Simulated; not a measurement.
# Li3Cl3, r2SCAN: a self-consistent calculation at fixed positions

Program: an electronic-structure code (development build), plane waves with its own PAW datasets. The cell is a slab in vacuum. It was generated, and needn't be a real material.

## Input

Lengths are in Å, energies in eV and positions fractional. Keys for the starting density, mixing and convergence are left out.

```yaml
crystal:
  lattice:
    - [3.619516, 0.0, 0.0]
    - [-0.08751, 5.166508, 0.0]
    - [0.0, 0.0, 16.073303]
  atoms:
    - { symbol: Li, position: [0.263906, 0.18774, 0.054378] }
    - { symbol: Li, position: [0.797605, 0.759546, 0.180295] }
    - { symbol: Li, position: [0.262312, 0.236248, 0.280349] }
    - { symbol: Cl, position: [0.171947, 0.725853, 0.072274] }
    - { symbol: Cl, position: [0.729571, 0.273352, 0.16858] }
    - { symbol: Cl, position: [0.227102, 0.804995, 0.280527] }
kpoints:
  mp_grid: { grid: [5, 4, 1], shift: [0.5, 0.0, 0.0] }
magnetization:
  spin_polarized: false
scf:
  occupations: { method: fermi_dirac }
  lower_state_search: "off"
hamiltonian:
  pseudopotentials: { kind: paw }
  xc: r2scan
basis:
  ecutwfc: 500
```

## Result

- Free energy: -3876.7793 eV per cell, -646.1299 eV per atom (its zero depends on the PAW datasets)
- Energy extrapolated to zero smearing: -3876.7793 eV per cell
- Valence electrons: 30
- k-points at the start of the run: 11
- Spin: not polarised

Electrons near each atom are the smooth valence density's integral over a sphere (radii in Å: Li 1.40, Cl 1.28). The spheres may overlap, only waves up to 11 Å⁻¹ are summed, and the values aren't ionic charges.

| Atom | Electrons |
|---|---|
| Li 1 | 2.45 |
| Li 2 | 2.98 |
| Li 3 | 2.63 |
| Cl 4 | 6.27 |
| Cl 5 | 6.28 |
| Cl 6 | 6.29 |

Long-wave Fourier components of the smooth valence density, as its integral over the cell times exp(-iG·r), in electrons:

| h k l | d, Å | Re | Im |
|---|---|---|---|
| 0 0 1 | 16.073 | 11.6 | -22.2 |
| 0 0 2 | 8.037 | -7.53 | -11.0 |
| 0 0 3 | 5.358 | -1.35 | -0.06 |
| 0 1 0 | 5.167 | 1.50 | 3.69 |
| 0 1 1 | 4.919 | 1.33 | -0.66 |
| 0 1 -1 | 4.919 | -2.79 | 2.26 |
| 0 1 2 | 4.346 | -2.50 | 1.88 |
| 0 1 -2 | 4.346 | -0.32 | -0.88 |
| 0 0 4 | 4.018 | 1.63 | -5.18 |
| 0 1 3 | 3.719 | 2.35 | 5.54 |
| 0 1 -3 | 3.719 | 1.15 | 2.58 |
| 1 0 0 | 3.619 | 2.48 | -5.95 |
| 1 0 1 | 3.531 | -1.44 | -2.55 |
| 1 0 -1 | 3.531 | 4.61 | 0.18 |

This state isn't known to be the ground state.
